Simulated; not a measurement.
# LaGe, r2SCAN: a self-consistent calculation at fixed positions

Program: an electronic-structure code (development build), plane waves with its own PAW datasets. The system is an isolated atom, molecule or cluster in a periodic box.

## Input

Lengths are in Å, energies in eV and positions fractional. Keys for the starting density, mixing and convergence are left out.

```yaml
crystal:
  lattice:
    - [11.103807, 0.0, 0.0]
    - [0.0, 12.349377, 0.0]
    - [0.0, 0.0, 12.463311]
  atoms:
    - { symbol: La, position: [0.531759, 0.563702, 0.676416] }
    - { symbol: Ge, position: [0.456037, 0.834444, 0.861235] }
kpoints:
  mp_grid: { grid: [1, 1, 1], shift: [0.0, 0.0, 0.0] }
magnetization:
  spin_polarized: false
scf:
  occupations: { method: fermi_dirac }
  lower_state_search: "off"
hamiltonian:
  pseudopotentials: { kind: paw }
  xc: r2scan
basis:
  ecutwfc: 500
```

## Result

- Free energy: -10559.6178 eV per cell, -5279.8089 eV per atom (its zero depends on the PAW datasets)
- Energy extrapolated to zero smearing: -10559.3399 eV per cell
- Valence electrons: 25
- k-points at the start of the run: 1
- Spin: not polarised

Electrons near each atom are the smooth valence density's integral over a sphere (radii in Å: La 1.40, Ge 1.40). The spheres may overlap, only waves up to 11 Å⁻¹ are summed, and the values aren't ionic charges.

| Atom | Electrons |
|---|---|
| La 1 | 8.04 |
| Ge 2 | 12.34 |

Long-wave Fourier components of the smooth valence density, as its integral over the cell times exp(-iG·r), in electrons:

| h k l | d, Å | Re | Im |
|---|---|---|---|
| 0 0 1 | 12.463 | 4.44 | 19.5 |
| 0 1 0 | 12.349 | -2.19 | 15.8 |
| 1 0 0 | 11.104 | -22.7 | -1.81 |
| 0 1 1 | 8.772 | -4.04 | 3.31 |
| 0 1 -1 | 8.772 | 20.2 | 8.22 |
| 1 0 1 | 8.291 | -3.11 | -20.8 |
| 1 0 -1 | 8.291 | -5.45 | 14.6 |
| 1 1 0 | 8.257 | 4.11 | -18.0 |
| 1 -1 0 | 8.257 | -0.69 | 11.1 |
| 1 1 1 | 6.883 | 8.73 | -2.12 |
| 1 1 -1 | 6.883 | -19.0 | -9.65 |
| 1 -1 1 | 6.883 | -18.0 | 5.25 |
| 1 -1 -1 | 6.883 | -1.17 | 4.63 |
| 0 0 2 | 6.232 | -7.12 | 6.03 |

This state isn't known to be the ground state.
